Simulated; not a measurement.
# Ca3Sn9, a composed functional: a self-consistent calculation at fixed positions

Program: an electronic-structure code (development build), plane waves with its own PAW datasets. The cell is a slab in vacuum. It was generated, and needn't be a real material.

## Input

Lengths are in Å, energies in eV and positions fractional. Keys for the starting density, mixing and convergence are left out.

```yaml
crystal:
  lattice:
    - [4.863165, 0.0, 0.0]
    - [-0.373143, 4.788819, 0.0]
    - [0.0, 0.0, 29.24750621]
  atoms:
    - { symbol: Ca, position: [0.957501, 0.056285, 0.38431201] }
    - { symbol: Ca, position: [0.969442, 0.131594, 0.546435] }
    - { symbol: Ca, position: [0.946929, 0.227692, 0.70937693] }
    - { symbol: Sn, position: [0.911071, 0.513818, 0.29860049] }
    - { symbol: Sn, position: [0.956718, 0.643178, 0.46867372] }
    - { symbol: Sn, position: [0.919226, 0.552404, 0.63152416] }
    - { symbol: Sn, position: [0.482959, 0.943889, 0.29062307] }
    - { symbol: Sn, position: [0.536288, 0.159969, 0.46697968] }
    - { symbol: Sn, position: [0.457144, 0.168302, 0.63849331] }
    - { symbol: Sn, position: [0.411037, 0.567404, 0.37923802] }
    - { symbol: Sn, position: [0.40761, 0.559253, 0.55959783] }
    - { symbol: Sn, position: [0.438821, 0.756283, 0.70239057] }
kpoints:
  mp_grid: { grid: [4, 4, 1], shift: [0.5, 0.0, 0.0] }
magnetization:
  spin_polarized: false
scf:
  occupations: { method: gaussian, width: 0.1627 }
  lower_state_search: "off"
hamiltonian:
  pseudopotentials: { kind: paw }
  xc: { exchange: r2scan, correlation: pbe }
efield:
  axis: 3
  dipole_correction: true
basis:
  ecutwfc: 500
```

## Result

- Free energy: -59809.0418 eV per cell, -4984.0868 eV per atom (its zero depends on the PAW datasets)
- Energy extrapolated to zero smearing: -59808.9997 eV per cell
- Valence electrons: 156
- k-points at the start of the run: 8
- Spin: not polarised

Electrons near each atom are the smooth valence density's integral over a sphere (radii in Å: Ca 1.40, Sn 1.40). The spheres may overlap, only waves up to 11 Å⁻¹ are summed, and the values aren't ionic charges.

| Atom | Electrons |
|---|---|
| Ca 1 | 8.39 |
| Ca 2 | 8.44 |
| Ca 3 | 8.45 |
| Sn 4 | 12.07 |
| Sn 5 | 12.16 |
| Sn 6 | 12.29 |
| Sn 7 | 12.04 |
| Sn 8 | 12.14 |
| Sn 9 | 12.32 |
| Sn 10 | 12.13 |
| Sn 11 | 12.18 |
| Sn 12 | 12.24 |

Long-wave Fourier components of the smooth valence density, as its integral over the cell times exp(-iG·r), in electrons:

| h k l | d, Å | Re | Im |
|---|---|---|---|
| 0 0 1 | 29.247 | -99.8 | 3.21 |
| 0 0 2 | 14.624 | -1.19 | -5.66 |
| 0 0 3 | 9.749 | 38.6 | 3.74 |
| 0 0 4 | 7.312 | -3.53 | 3.97 |
| 0 0 5 | 5.849 | -25.6 | -11.3 |
| 0 0 6 | 4.875 | 7.92 | 10.2 |
| 1 0 0 | 4.848 | -9.78 | 2.33 |
| 0 1 0 | 4.789 | -13.3 | 2.18 |
| 1 0 1 | 4.783 | 8.85 | -2.81 |
| 1 0 -1 | 4.783 | -0.16 | 0.98 |
| 0 1 1 | 4.726 | 18.4 | 0.45 |
| 0 1 -1 | 4.726 | 4.45 | 3.63 |
| 1 0 2 | 4.602 | 1.94 | 2.19 |
| 1 0 -2 | 4.602 | 7.90 | -3.54 |

This state isn't known to be the ground state.
